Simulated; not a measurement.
# Si2LuPt2, RPBE: a self-consistent calculation at fixed positions

Program: an electronic-structure code (development build), plane waves with its own PAW datasets. The cell matches entry 1538219 of the Crystallography Open Database, at 0.980 times its volume per atom.

## Input

Lengths are in Å, energies in eV and positions fractional. Keys for the starting density, mixing and convergence are left out.

```yaml
crystal:
  lattice:
    - [0.0, 4.067218, 0.0]
    - [4.067218, 0.0, 0.0]
    - [2.033609, 2.033609, -4.935395]
  atoms:
    - { symbol: Si, position: [0.37, 0.37, 0.26] }
    - { symbol: Si, position: [0.63, 0.63, 0.74] }
    - { symbol: Lu, position: [0.0, 0.0, 0.0] }
    - { symbol: Pt, position: [0.75, 0.25, 0.5] }
    - { symbol: Pt, position: [0.25, 0.75, 0.5] }
kpoints:
  mp_grid: { grid: [5, 5, 4], shift: [0.5, 0.5, 0.5] }
magnetization:
  spin_polarized: false
scf:
  occupations: { method: fermi_dirac }
  lower_state_search: "off"
hamiltonian:
  pseudopotentials: { kind: paw }
  xc: rpbe
basis:
  ecutwfc: 420
```

## Result

- Free energy: -41100.1296 eV per cell, -8220.0259 eV per atom (its zero depends on the PAW datasets)
- Energy extrapolated to zero smearing: -41100.0866 eV per cell
- Valence electrons: 69
- k-points at the start of the run: 30
- Spin: not polarised

Electrons near each atom are the smooth valence density's integral over a sphere (radii in Å: Si 1.40, Lu 1.40, Pt 1.40). The spheres may overlap, only waves up to 11 Å⁻¹ are summed, and the values aren't ionic charges.

| Atom | Electrons |
|---|---|
| Si 1 | 4.11 |
| Si 2 | 4.11 |
| Lu 3 | 22.80 |
| Pt 4 | 17.48 |
| Pt 5 | 17.48 |

Long-wave Fourier components of the smooth valence density, as its integral over the cell times exp(-iG·r), in electrons:

| h k l | d, Å | Re | Im |
|---|---|---|---|
| 0 0 1 | 4.935 | -8.59 | 0.00 |
| 0 1 0 | 3.760 | 16.8 | 0.00 |
| 0 1 1 | 3.760 | 16.8 | 0.00 |
| 1 0 0 | 3.760 | 16.8 | 0.00 |
| 1 0 1 | 3.760 | 16.8 | 0.00 |
| 1 1 1 | 2.876 | -2.35 | 0.00 |
| 1 -1 0 | 2.876 | -2.34 | 0.00 |
| 0 1 2 | 2.558 | 16.4 | 0.00 |
| 0 1 -1 | 2.558 | 16.4 | 0.00 |
| 1 0 2 | 2.558 | 16.4 | 0.00 |
| 1 0 -1 | 2.558 | 16.4 | 0.00 |
| 1 1 0 | 2.485 | 32.7 | 0.00 |
| 1 1 2 | 2.485 | 32.7 | 0.00 |
| 1 -1 1 | 2.485 | 32.7 | 0.00 |

This state isn't known to be the ground state.
